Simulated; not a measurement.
# Ir2LiO6Ag3, a composed functional: a self-consistent calculation at fixed positions

Program: an electronic-structure code (development build), plane waves with its own PAW datasets. The cell is strained, with displaced atoms. It was generated, and needn't be a real material.

## Input

Lengths are in Å, energies in eV and positions fractional. Keys for the starting density, mixing and convergence are left out.

```yaml
crystal:
  lattice:
    - [2.659728, 4.478319, 0.047791]
    - [2.579073, -4.431718, -0.014926]
    - [1.744408, -0.02697, -6.197608]
  atoms:
    - { symbol: Ir, position: [0.346093, 0.672591, 0.005362] }
    - { symbol: Ir, position: [0.63851, 0.290563, 0.019782] }
    - { symbol: Li, position: [0.057076, 0.04371, 0.013613] }
    - { symbol: O, position: [0.403914, 0.43753, 0.800522] }
    - { symbol: O, position: [0.585715, 0.592349, 0.167942] }
    - { symbol: O, position: [0.693276, 0.103807, 0.836293] }
    - { symbol: O, position: [0.979717, 0.302854, 0.134414] }
    - { symbol: O, position: [0.284757, 0.946528, 0.174317] }
    - { symbol: O, position: [0.025172, 0.720459, 0.847457] }
    - { symbol: Ag, position: [0.811826, 0.202149, 0.533977] }
    - { symbol: Ag, position: [0.180139, 0.848561, 0.508305] }
    - { symbol: Ag, position: [0.497265, 0.497044, 0.44393] }
kpoints:
  mp_grid: { grid: [4, 4, 3], shift: [0.5, 0.5, 0.5] }
magnetization:
  spin_polarized: false
scf:
  occupations: { method: fermi_dirac }
  lower_state_search: "off"
hamiltonian:
  pseudopotentials: { kind: paw }
  xc: { exchange: r2scan, correlation: pbesol }
basis:
  ecutwfc: 500
```

## Result

- Free energy: -50375.6841 eV per cell, -4197.9737 eV per atom (its zero depends on the PAW datasets)
- Energy extrapolated to zero smearing: -50375.5767 eV per cell
- Valence electrons: 130
- k-points at the start of the run: 24
- Spin: not polarised

Electrons near each atom are the smooth valence density's integral over a sphere (radii in Å: Ir 1.40, Li 1.40, O 0.95, Ag 1.40). The spheres may overlap, only waves up to 11 Å⁻¹ are summed, and the values aren't ionic charges.

| Atom | Electrons |
|---|---|
| Ir 1 | 16.72 |
| Ir 2 | 17.14 |
| Li 3 | 4.09 |
| O 4 | 5.67 |
| O 5 | 6.04 |
| O 6 | 6.05 |
| O 7 | 5.82 |
| O 8 | 5.91 |
| O 9 | 5.68 |
| Ag 10 | 18.26 |
| Ag 11 | 18.15 |
| Ag 12 | 18.73 |

Long-wave Fourier components of the smooth valence density, as its integral over the cell times exp(-iG·r), in electrons:

| h k l | d, Å | Re | Im |
|---|---|---|---|
| 0 0 1 | 6.208 | -0.89 | -3.14 |
| 1 -1 0 | 4.454 | -16.1 | -3.61 |
| 1 0 0 | 4.434 | -17.8 | -2.28 |
| 0 1 0 | 4.355 | -11.7 | -4.45 |
| 1 0 1 | 4.069 | -13.1 | 6.52 |
| 0 1 1 | 4.040 | -4.78 | 5.94 |
| 1 -1 -1 | 3.643 | -5.41 | 11.7 |
| 1 -1 1 | 3.596 | -8.80 | -2.95 |
| 1 0 -1 | 3.275 | -4.15 | -7.19 |
| 0 1 -1 | 3.226 | -7.18 | -4.82 |
| 0 0 2 | 3.104 | 43.4 | -2.92 |
| 0 1 2 | 2.866 | -9.30 | -10.9 |
| 1 0 2 | 2.865 | -2.98 | -9.28 |
| 1 1 1 | 2.591 | -31.9 | 2.61 |

This state isn't known to be the ground state.
